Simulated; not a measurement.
# Cu, revPBE: a self-consistent calculation at fixed positions

Program: an electronic-structure code (development build), plane waves with its own PAW datasets. The system is an isolated atom, molecule or cluster in a periodic box.

## Input

Lengths are in Å, energies in eV and positions fractional. Keys for the starting density, mixing and convergence are left out.

```yaml
crystal:
  lattice:
    - [8.785976, 0.0, 0.0]
    - [0.0, 9.374792, 0.0]
    - [0.0, 0.0, 11.896802]
  atoms:
    - { symbol: Cu, position: [0.31147, 0.524701, 0.201233] }
kpoints:
  mp_grid: { grid: [1, 1, 1], shift: [0.0, 0.0, 0.0] }
magnetization:
  spin_polarized: false
scf:
  occupations: { method: fermi_dirac, width: 0.0166 }
  lower_state_search: "off"
hamiltonian:
  pseudopotentials: { kind: paw }
  xc: revpbe
basis:
  ecutwfc: 420
```

## Result

- Free energy: -6625.5337 eV per cell, -6625.5337 eV per atom (its zero depends on the PAW datasets)
- Energy extrapolated to zero smearing: -6625.5222 eV per cell
- Valence electrons: 19
- k-points at the start of the run: 1
- Spin: not polarised

Electrons near each atom are the smooth valence density's integral over a sphere (radii in Å: Cu 1.40). The spheres may overlap, only waves up to 11 Å⁻¹ are summed, and the values aren't ionic charges.

| Atom | Electrons |
|---|---|
| Cu 1 | 17.91 |

Long-wave Fourier components of the smooth valence density, as its integral over the cell times exp(-iG·r), in electrons:

| h k l | d, Å | Re | Im |
|---|---|---|---|
| 0 0 1 | 11.897 | 5.61 | -17.7 |
| 0 1 0 | 9.375 | -18.1 | 2.84 |
| 1 0 0 | 8.786 | -6.89 | -16.9 |
| 0 1 1 | 7.363 | -2.71 | 17.8 |
| 0 1 -1 | 7.363 | -8.02 | -16.1 |
| 1 0 1 | 7.067 | -17.9 | 1.43 |
| 1 0 -1 | 7.067 | 13.8 | -11.5 |
| 1 1 0 | 6.411 | 9.13 | 15.2 |
| 1 -1 0 | 6.411 | 4.06 | 17.3 |
| 0 0 2 | 5.948 | -14.4 | -10.1 |
| 1 1 1 | 5.644 | 16.9 | -4.05 |
| 1 1 -1 | 5.644 | -11.5 | 13.1 |
| 1 -1 1 | 5.644 | 17.4 | 1.31 |
| 1 -1 -1 | 5.644 | -14.9 | 8.91 |

This state isn't known to be the ground state.
